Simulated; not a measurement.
# LiSe, r2SCAN: a self-consistent calculation at fixed positions

Program: an electronic-structure code (development build), plane waves with its own PAW datasets. The cell is a known structure type with other elements put in, then strained and with its atoms displaced. It was generated, and needn't be a real material.

## Input

Lengths are in Å, energies in eV and positions fractional. Keys for the starting density, mixing and convergence are left out.

```yaml
crystal:
  lattice:
    - [-0.056839, 2.625731, 2.704737]
    - [2.700358, -0.086838, 2.734736]
    - [2.632783, 2.588155, -0.019263]
  atoms:
    - { symbol: Li, position: [0.023506, 0.97644, 0.000639] }
    - { symbol: Se, position: [0.493656, 0.488619, 0.541131] }
kpoints:
  mp_grid: { grid: [6, 6, 6], shift: [0.0, 0.5, 0.0] }
magnetization:
  spin_polarized: false
scf:
  occupations: { method: gaussian, width: 0.1065 }
  lower_state_search: "off"
hamiltonian:
  pseudopotentials: { kind: paw }
  xc: r2scan
basis:
  ecutwfc: 500
```

## Result

- Free energy: -5684.5549 eV per cell, -2842.2774 eV per atom (its zero depends on the PAW datasets)
- Energy extrapolated to zero smearing: -5684.5480 eV per cell
- Valence electrons: 19
- k-points at the start of the run: 108
- Spin: not polarised

Electrons near each atom are the smooth valence density's integral over a sphere (radii in Å: Li 1.40, Se 1.40). The spheres may overlap, only waves up to 11 Å⁻¹ are summed, and the values aren't ionic charges.

| Atom | Electrons |
|---|---|
| Li 1 | 2.73 |
| Se 2 | 14.86 |

Long-wave Fourier components of the smooth valence density, as its integral over the cell times exp(-iG·r), in electrons:

| h k l | d, Å | Re | Im |
|---|---|---|---|
| 0 1 0 | 3.179 | -9.38 | -0.52 |
| 1 0 0 | 3.132 | -9.30 | -0.73 |
| 0 0 1 | 3.072 | -8.82 | 2.83 |
| 1 1 1 | 3.043 | -9.01 | 1.61 |
| 1 1 0 | 2.729 | 11.8 | 1.13 |
| 0 1 1 | 2.693 | 11.6 | -1.61 |
| 1 0 1 | 2.648 | 11.4 | -2.41 |
| 1 -1 0 | 1.933 | 8.85 | -0.66 |
| 1 2 1 | 1.920 | 8.86 | -0.35 |
| 0 1 -1 | 1.918 | 8.46 | 2.63 |
| 1 0 -1 | 1.914 | 8.53 | 1.97 |
| 2 1 1 | 1.883 | 8.69 | -1.00 |
| 1 1 2 | 1.846 | 8.01 | -2.84 |
| 1 2 0 | 1.656 | -4.90 | -0.94 |

This state isn't known to be the ground state.
